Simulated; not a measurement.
# Cr3O8K, PBE: a self-consistent calculation at fixed positions

Program: an electronic-structure code (development build), plane waves with its own PAW datasets. The cell matches entry 1527895 of the Crystallography Open Database, at 0.973 times its volume per atom.

## Input

Lengths are in Å, energies in eV and positions fractional. Keys for the starting density, mixing and convergence are left out.

```yaml
crystal:
  lattice:
    - [4.246501, 2.710427, 0.0]
    - [4.246501, -2.710427, 0.0]
    - [0.66075, 0.0, -7.552419]
  atoms:
    - { symbol: Cr, position: [0.62, 0.62, 0.71] }
    - { symbol: Cr, position: [0.38, 0.38, 0.29] }
    - { symbol: O, position: [0.22, 0.22, 0.46] }
    - { symbol: O, position: [0.78, 0.78, 0.54] }
    - { symbol: Cr, position: [0.0, 0.0, 0.5] }
    - { symbol: K, position: [0.0, 0.0, 0.0] }
    - { symbol: O, position: [0.27, 0.77, 0.68] }
    - { symbol: O, position: [0.23, 0.73, 0.32] }
    - { symbol: O, position: [0.73, 0.23, 0.32] }
    - { symbol: O, position: [0.77, 0.27, 0.68] }
    - { symbol: O, position: [0.69, 0.69, 0.9] }
    - { symbol: O, position: [0.31, 0.31, 0.1] }
kpoints:
  mp_grid: { grid: [4, 4, 3], shift: [0.5, 0.5, 0.5] }
magnetization:
  spin_polarized: false
scf:
  occupations: { method: fermi_dirac }
  lower_state_search: "off"
hamiltonian:
  pseudopotentials: { kind: paw }
  xc: pbe
basis:
  ecutwfc: 420
```

## Result

- Free energy: -16212.4412 eV per cell, -1351.0368 eV per atom (its zero depends on the PAW datasets)
- Energy extrapolated to zero smearing: -16212.3136 eV per cell
- Valence electrons: 99
- k-points at the start of the run: 16
- Spin: not polarised

Electrons near each atom are the smooth valence density's integral over a sphere (radii in Å: Cr 1.40, O 0.95, K 1.40). The spheres may overlap, only waves up to 11 Å⁻¹ are summed, and the values aren't ionic charges.

| Atom | Electrons |
|---|---|
| Cr 1 | 16.71 |
| Cr 2 | 16.71 |
| O 3 | 5.64 |
| O 4 | 5.64 |
| Cr 5 | 14.52 |
| K 6 | 7.83 |
| O 7 | 5.78 |
| O 8 | 5.78 |
| O 9 | 5.78 |
| O 10 | 5.78 |
| O 11 | 5.68 |
| O 12 | 5.68 |

Long-wave Fourier components of the smooth valence density, as its integral over the cell times exp(-iG·r), in electrons:

| h k l | d, Å | Re | Im |
|---|---|---|---|
| 0 0 1 | 7.552 | -22.9 | 0.00 |
| 0 1 0 | 4.564 | -0.36 | 0.00 |
| 1 0 0 | 4.564 | -0.36 | 0.00 |
| 1 1 0 | 4.230 | 21.5 | 0.00 |
| 0 1 1 | 3.990 | -27.7 | 0.00 |
| 1 0 1 | 3.990 | -27.7 | 0.00 |
| 1 1 1 | 3.836 | 18.0 | 0.00 |
| 0 1 -1 | 3.828 | 16.4 | 0.00 |
| 1 0 -1 | 3.828 | 16.4 | 0.00 |
| 0 0 2 | 3.776 | -2.70 | 0.00 |
| 1 1 -1 | 3.561 | -36.6 | 0.00 |
| 0 1 2 | 2.979 | 28.6 | 0.00 |
| 1 0 2 | 2.979 | 28.6 | 0.00 |
| 1 1 2 | 2.948 | -11.7 | 0.00 |

This state isn't known to be the ground state.
